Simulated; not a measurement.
# HgCs3, a composed functional: a self-consistent calculation at fixed positions

Program: an electronic-structure code (development build), plane waves with its own PAW datasets. The cell is a known structure type with other elements put in, at an estimated volume. It was generated, and needn't be a real material.

## Input

Lengths are in Å, energies in eV and positions fractional. Keys for the starting density, mixing and convergence are left out.

```yaml
crystal:
  lattice:
    - [6.656665, 0.0, 0.0]
    - [0.0, 6.656665, 0.0]
    - [0.0, 0.0, 6.656665]
  atoms:
    - { symbol: Hg, position: [0.0, 0.0, 0.0] }
    - { symbol: Cs, position: [0.5, 0.0, 0.5] }
    - { symbol: Cs, position: [0.0, 0.5, 0.5] }
    - { symbol: Cs, position: [0.5, 0.5, 0.0] }
kpoints:
  mp_grid: { grid: [2, 2, 2], shift: [0, 0, 0] }
magnetization:
  spin_polarized: false
scf:
  occupations: { method: fermi_dirac }
hamiltonian:
  pseudopotentials: { kind: paw }
  xc:
    exchange: pbe
    correlation: pbe
    exx: { coeff: 0.453, omega: 0.121 }
basis:
  ecutwfc: 420
```

## Result

The hybrid ran on the mesh above. Its free energy and density were then corrected to a 3×3×3 mesh, by adding the change that a PBE run showed between the two meshes.

- Free energy: -30858.4634 eV per cell, -7714.6158 eV per atom (its zero depends on the PAW datasets)
- Valence electrons: 47
- k-points at the start of the run: 4
- Spin: not polarised

Electrons near each atom are the smooth valence density's integral over a sphere (radii in Å: Hg 1.40, Cs 1.40). The spheres may overlap, only waves up to 11 Å⁻¹ are summed, and the values aren't ionic charges.

| Atom | Electrons |
|---|---|
| Hg 1 | 18.47 |
| Cs 2 | 6.68 |
| Cs 3 | 6.68 |
| Cs 4 | 6.68 |

Long-wave Fourier components of the smooth valence density, as its integral over the cell times exp(-iG·r), in electrons:

| h k l | d, Å | Re | Im |
|---|---|---|---|
| 0 0 1 | 6.657 | 11.2 | 0.00 |
| 0 1 0 | 6.657 | 11.2 | 0.00 |
| 1 0 0 | 6.657 | 11.2 | 0.00 |
| 0 1 1 | 4.707 | 11.0 | 0.00 |
| 0 1 -1 | 4.707 | 11.0 | 0.00 |
| 1 0 1 | 4.707 | 11.0 | 0.00 |
| 1 0 -1 | 4.707 | 11.0 | 0.00 |
| 1 1 0 | 4.707 | 11.0 | 0.00 |
| 1 -1 0 | 4.707 | 11.0 | 0.00 |
| 1 1 1 | 3.843 | 28.0 | 0.00 |
| 1 1 -1 | 3.843 | 28.0 | 0.00 |
| 1 -1 1 | 3.843 | 28.0 | 0.00 |
| 1 -1 -1 | 3.843 | 28.0 | 0.00 |
| 0 0 2 | 3.328 | 24.4 | 0.00 |

This state isn't known to be the ground state.
